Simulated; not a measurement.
# I8Os4, r2SCAN: a self-consistent calculation at fixed positions

Program: an electronic-structure code (development build), plane waves with its own PAW datasets. The cell is a known structure type with other elements put in, at an estimated volume. It was generated, and needn't be a real material.

## Input

Lengths are in Å, energies in eV and positions fractional. Keys for the starting density, mixing and convergence are left out.

```yaml
crystal:
  lattice:
    - [6.656111, 0.0, 0.0]
    - [0.0, 8.556436, 0.0]
    - [-1.595646, 0.0, 6.646341]
  atoms:
    - { symbol: I, position: [0.017, 0.085, 0.269] }
    - { symbol: I, position: [0.983, 0.585, 0.231] }
    - { symbol: I, position: [0.983, 0.915, 0.731] }
    - { symbol: I, position: [0.017, 0.415, 0.769] }
    - { symbol: I, position: [0.54, 0.332, 0.263] }
    - { symbol: I, position: [0.46, 0.832, 0.237] }
    - { symbol: I, position: [0.46, 0.668, 0.737] }
    - { symbol: I, position: [0.54, 0.168, 0.763] }
    - { symbol: Os, position: [0.236, 0.628, 0.997] }
    - { symbol: Os, position: [0.764, 0.128, 0.503] }
    - { symbol: Os, position: [0.764, 0.372, 0.003] }
    - { symbol: Os, position: [0.236, 0.872, 0.497] }
kpoints:
  mp_grid: { grid: [3, 2, 3], shift: [0.5, 0.5, 0.0] }
magnetization:
  spin_polarized: false
scf:
  occupations: { method: cold, width: 0.0245 }
  lower_state_search: "off"
hamiltonian:
  pseudopotentials: { kind: paw }
  xc: r2scan
basis:
  ecutwfc: 500
```

## Result

- Free energy: -105803.8994 eV per cell, -8816.9916 eV per atom (its zero depends on the PAW datasets)
- Energy extrapolated to zero smearing: -105803.8976 eV per cell
- Valence electrons: 200
- k-points at the start of the run: 5
- Spin: not polarised

Electrons near each atom are the smooth valence density's integral over a sphere (radii in Å: I 1.40, Os 1.40). The spheres may overlap, only waves up to 11 Å⁻¹ are summed, and the values aren't ionic charges.

| Atom | Electrons |
|---|---|
| I 1 | 15.15 |
| I 2 | 15.15 |
| I 3 | 15.15 |
| I 4 | 15.15 |
| I 5 | 15.17 |
| I 6 | 15.17 |
| I 7 | 15.17 |
| I 8 | 15.17 |
| Os 9 | 14.80 |
| Os 10 | 14.80 |
| Os 11 | 14.80 |
| Os 12 | 14.80 |

Long-wave Fourier components of the smooth valence density, as the integral over the cell of the density times exp(-iG·r), in electrons:

| h k l | d, Å | Re | Im |
|---|---|---|---|
| 1 0 0 | 6.472 | 6.42 | 0.00 |
| 0 1 1 | 5.249 | -39.9 | 0.00 |
| 0 1 -1 | 5.249 | -39.9 | 0.00 |
| 1 1 0 | 5.162 | 46.4 | 0.00 |
| 1 -1 0 | 5.162 | -46.4 | 0.00 |
| 1 1 -1 | 4.503 | 1.38 | 0.00 |
| 1 -1 -1 | 4.503 | 1.38 | 0.00 |
| 0 2 0 | 4.278 | -3.50 | 0.00 |
| 1 1 1 | 3.752 | -20.1 | 0.00 |
| 1 -1 1 | 3.752 | -20.1 | 0.00 |
| 0 2 1 | 3.597 | 0.13 | 0.00 |
| 0 2 -1 | 3.597 | -0.13 | 0.00 |
| 1 2 0 | 3.569 | 44.7 | 0.00 |
| 1 -2 0 | 3.569 | 44.7 | 0.00 |

This state isn't known to be the ground state.
